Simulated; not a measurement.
# Ir2B2Rh, r2SCAN: a self-consistent calculation at fixed positions

Program: an electronic-structure code (development build), plane waves with its own PAW datasets. The cell is a known structure type with other elements put in, at an estimated volume. It was generated, and needn't be a real material.

## Input

Lengths are in Å, energies in eV and positions fractional. Keys for the starting density, mixing and convergence are left out.

```yaml
crystal:
  lattice:
    - [0.0, 2.94284653, 0.0]
    - [2.94284653, 0.0, 0.0]
    - [1.47142276, 1.47142276, -6.26726686]
  atoms:
    - { symbol: Ir, position: [0.37347, 0.37347, 0.25306] }
    - { symbol: Ir, position: [0.62653, 0.62653, 0.74694] }
    - { symbol: B, position: [0.75, 0.25, 0.5] }
    - { symbol: B, position: [0.25, 0.75, 0.5] }
    - { symbol: Rh, position: [0.0, 0.0, 0.0] }
kpoints:
  mp_grid: { grid: [6, 6, 3], shift: [0.5, 0.5, 0.5] }
magnetization:
  spin_polarized: false
scf:
  occupations: { method: cold, width: 0.1901 }
  lower_state_search: "off"
hamiltonian:
  pseudopotentials: { kind: paw }
  xc: r2scan
basis:
  ecutwfc: 500
```

## Result

- Free energy: -30625.4692 eV per cell, -6125.0938 eV per atom (its zero depends on the PAW datasets)
- Energy extrapolated to zero smearing: -30625.4643 eV per cell
- Valence electrons: 57
- k-points at the start of the run: 33
- Spin: not polarised

Electrons near each atom are the smooth valence density's integral over a sphere (radii in Å: Ir 1.40, B 1.15, Rh 1.40). The spheres may overlap, only waves up to 11 Å⁻¹ are summed, and the values aren't ionic charges.

| Atom | Electrons |
|---|---|
| Ir 1 | 16.53 |
| Ir 2 | 16.53 |
| B 3 | 3.34 |
| B 4 | 3.34 |
| Rh 5 | 16.69 |

Long-wave Fourier components of the smooth valence density, as its integral over the cell times exp(-iG·r), in electrons:

| h k l | d, Å | Re | Im |
|---|---|---|---|
| 0 0 1 | 6.267 | 9.58 | 0.00 |
| 0 0 2 | 3.134 | -6.79 | 0.00 |
| 0 1 0 | 2.865 | -2.91 | 0.00 |
| 0 1 1 | 2.865 | -2.91 | 0.00 |
| 1 0 0 | 2.865 | -2.91 | 0.00 |
| 1 0 1 | 2.865 | -2.91 | 0.00 |
| 0 1 2 | 2.406 | 19.8 | 0.00 |
| 0 1 -1 | 2.406 | 19.8 | 0.00 |
| 1 0 2 | 2.406 | 19.8 | 0.00 |
| 1 0 -1 | 2.406 | 19.8 | 0.00 |
| 0 0 3 | 2.089 | 7.01 | 0.00 |
| 1 -1 0 | 2.081 | 18.1 | 0.00 |
| 1 1 1 | 2.081 | 18.1 | 0.00 |
| 1 -1 1 | 1.975 | 7.20 | 0.00 |

This state isn't known to be the ground state.
